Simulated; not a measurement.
# YNaS2, r2SCANh: a self-consistent calculation at fixed positions

Program: an electronic-structure code (development build), plane waves with its own PAW datasets. The cell matches entry 2019542 of the Crystallography Open Database, at 1.030 times its volume per atom.

## Input

Lengths are in Å, energies in eV and positions fractional. Keys for the starting density, mixing and convergence are left out.

```yaml
crystal:
  lattice:
    - [3.999977, 0.0, 0.0]
    - [-1.999989, 3.464085, 0.0]
    - [-1.999989, 1.154695, 6.688509]
  atoms:
    - { symbol: "Y", position: [0.5, 0.5, 0.5] }
    - { symbol: Na, position: [0.0, 0.0, 0.0] }
    - { symbol: S, position: [0.2426, 0.7574, 0.7278] }
    - { symbol: S, position: [0.7574, 0.2426, 0.2722] }
kpoints:
  mp_grid: { grid: [3, 3, 2], shift: [0, 0, 0] }
magnetization:
  spin_polarized: false
scf:
  occupations: { method: fermi_dirac }
hamiltonian:
  pseudopotentials: { kind: paw }
  xc: r2scanh
basis:
  ecutwfc: 500
```

## Result

The hybrid ran on the mesh above. Its free energy and density were then corrected to a 5×5×3 mesh, by adding the change that an r2SCAN run showed between the two meshes.

- Free energy: -7168.2012 eV per cell, -1792.0503 eV per atom (its zero depends on the PAW datasets)
- Valence electrons: 32
- k-points at the start of the run: 8
- Spin: not polarised

Electrons near each atom are the smooth valence density's integral over a sphere (radii in Å: Y 1.40, Na 1.40, S 1.32). The spheres may overlap, only waves up to 11 Å⁻¹ are summed, and the values aren't ionic charges.

| Atom | Electrons |
|---|---|
| Y 1 | 8.76 |
| Na 2 | 8.23 |
| S 3 | 5.42 |
| S 4 | 5.42 |

Long-wave Fourier components of the smooth valence density, as its integral over the cell times exp(-iG·r), in electrons:

| h k l | d, Å | Re | Im |
|---|---|---|---|
| 0 0 1 | 6.689 | -2.25 | 0.00 |
| 0 1 0 | 3.414 | 1.39 | 0.00 |
| 1 0 0 | 3.414 | 1.39 | 0.00 |
| 1 -1 -1 | 3.414 | 1.39 | 0.00 |
| 0 0 2 | 3.344 | 6.63 | 0.00 |
| 0 1 1 | 3.274 | 6.37 | 0.00 |
| 1 0 -1 | 3.274 | 6.37 | 0.00 |
| 1 -1 0 | 3.274 | 6.37 | 0.00 |
| 0 1 -1 | 2.850 | 16.2 | 0.00 |
| 1 0 1 | 2.850 | 16.2 | 0.00 |
| 1 -1 -2 | 2.850 | 16.2 | 0.00 |
| 0 1 2 | 2.622 | 2.85 | 0.00 |
| 1 0 -2 | 2.622 | 2.85 | 0.00 |
| 1 -1 1 | 2.622 | 2.85 | 0.00 |

This state isn't known to be the ground state.
